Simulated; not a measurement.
# Li6Nd2Ag4, PBE: a self-consistent calculation at fixed positions

Program: an electronic-structure code (development build), plane waves with its own PAW datasets. The cell is a known structure type with other elements put in, at an estimated volume. It was generated, and needn't be a real material.

## Input

Lengths are in Å, energies in eV and positions fractional. Keys for the starting density, mixing and convergence are left out.

```yaml
crystal:
  lattice:
    - [0.0, 7.60796761, 0.0]
    - [-2.19623241, 3.80398381, 6.99649582]
    - [2.19623241, 3.80398381, 6.99649582]
  atoms:
    - { symbol: Li, position: [0.01285, 0.32055, 0.32045], spin: 0.0 }
    - { symbol: Li, position: [0.51285, 0.82055, 0.82045], spin: 0.0 }
    - { symbol: Li, position: [0.48715, 0.17945, 0.17955], spin: 0.0 }
    - { symbol: Li, position: [0.98715, 0.67945, 0.67955], spin: 0.0 }
    - { symbol: Li, position: [0.25, 0.75, 0.75], spin: 0.0 }
    - { symbol: Li, position: [0.75, 0.25, 0.25], spin: 0.0 }
    - { symbol: Nd, position: [0.0, 0.0, 0.0], spin: 3.0 }
    - { symbol: Nd, position: [0.5, 0.5, 0.5], spin: -3.0 }
    - { symbol: Ag, position: [0.20804, 0.12536, 0.12526], spin: 0.0 }
    - { symbol: Ag, position: [0.70804, 0.62536, 0.62526], spin: 0.0 }
    - { symbol: Ag, position: [0.29196, 0.37464, 0.37474], spin: 0.0 }
    - { symbol: Ag, position: [0.79196, 0.87464, 0.87474], spin: 0.0 }
kpoints:
  mp_grid: { grid: [3, 4, 4], shift: [0.0, 0.0, 0.0] }
magnetization:
  spin_polarized: true
scf:
  occupations: { method: fermi_dirac }
hamiltonian:
  pseudopotentials: { kind: paw }
  xc: pbe
basis:
  ecutwfc: 420
```

## Result

- Free energy: -46253.8970 eV per cell, -3854.4914 eV per atom (its zero depends on the PAW datasets)
- Energy extrapolated to zero smearing: -46253.6680 eV per cell
- Valence electrons: 122
- k-points at the start of the run: 26
- Spin: collinear
- Total spin moment of the cell: about 0.0 μB

Electrons near each atom are the smooth valence density's integral over a sphere (radii in Å: Li 1.40, Nd 1.40, Ag 1.40). The spheres may overlap, only waves up to 11 Å⁻¹ are summed, and the values aren't ionic charges. The spin moments are the program's own, from other spheres that don't overlap.

| Atom | Electrons | Spin moment, μB |
|---|---|---|
| Li 1 | 2.83 | 0.00 |
| Li 2 | 2.83 | 0.00 |
| Li 3 | 2.83 | 0.00 |
| Li 4 | 2.83 | 0.00 |
| Li 5 | 2.66 | 0.00 |
| Li 6 | 2.66 | 0.00 |
| Nd 7 | 11.54 | 3.43 |
| Nd 8 | 11.54 | -3.43 |
| Ag 9 | 18.12 | 0.00 |
| Ag 10 | 18.12 | 0.00 |
| Ag 11 | 18.12 | 0.00 |
| Ag 12 | 18.12 | 0.00 |

Long-wave Fourier components of the smooth valence density, as its integral over the cell times exp(-iG·r), in electrons:

| h k l | d, Å | Re | Im |
|---|---|---|---|
| 0 1 1 | 6.997 | 11.4 | 0.00 |
| 1 0 1 | 3.804 | -12.4 | 0.00 |
| 1 1 0 | 3.804 | -12.4 | 0.00 |
| 2 1 1 | 3.804 | -12.4 | 0.00 |
| 0 2 2 | 3.498 | -37.8 | 0.00 |
| 1 1 2 | 3.342 | -28.1 | 0.00 |
| 1 2 1 | 3.342 | -28.1 | 0.00 |
| 1 0 -1 | 3.342 | 55.2 | 0.00 |
| 1 -1 0 | 3.342 | 55.2 | 0.00 |
| 2 2 2 | 3.342 | 55.2 | 0.00 |
| 2 0 0 | 3.342 | -28.1 | 0.00 |
| 1 2 3 | 2.575 | 31.5 | 0.00 |
| 1 3 2 | 2.575 | 31.5 | 0.00 |
| 1 -1 -2 | 2.575 | 42.4 | 0.00 |

This state isn't known to be the ground state. An open f shell has many self-consistent states, and a run often ends in a higher one.
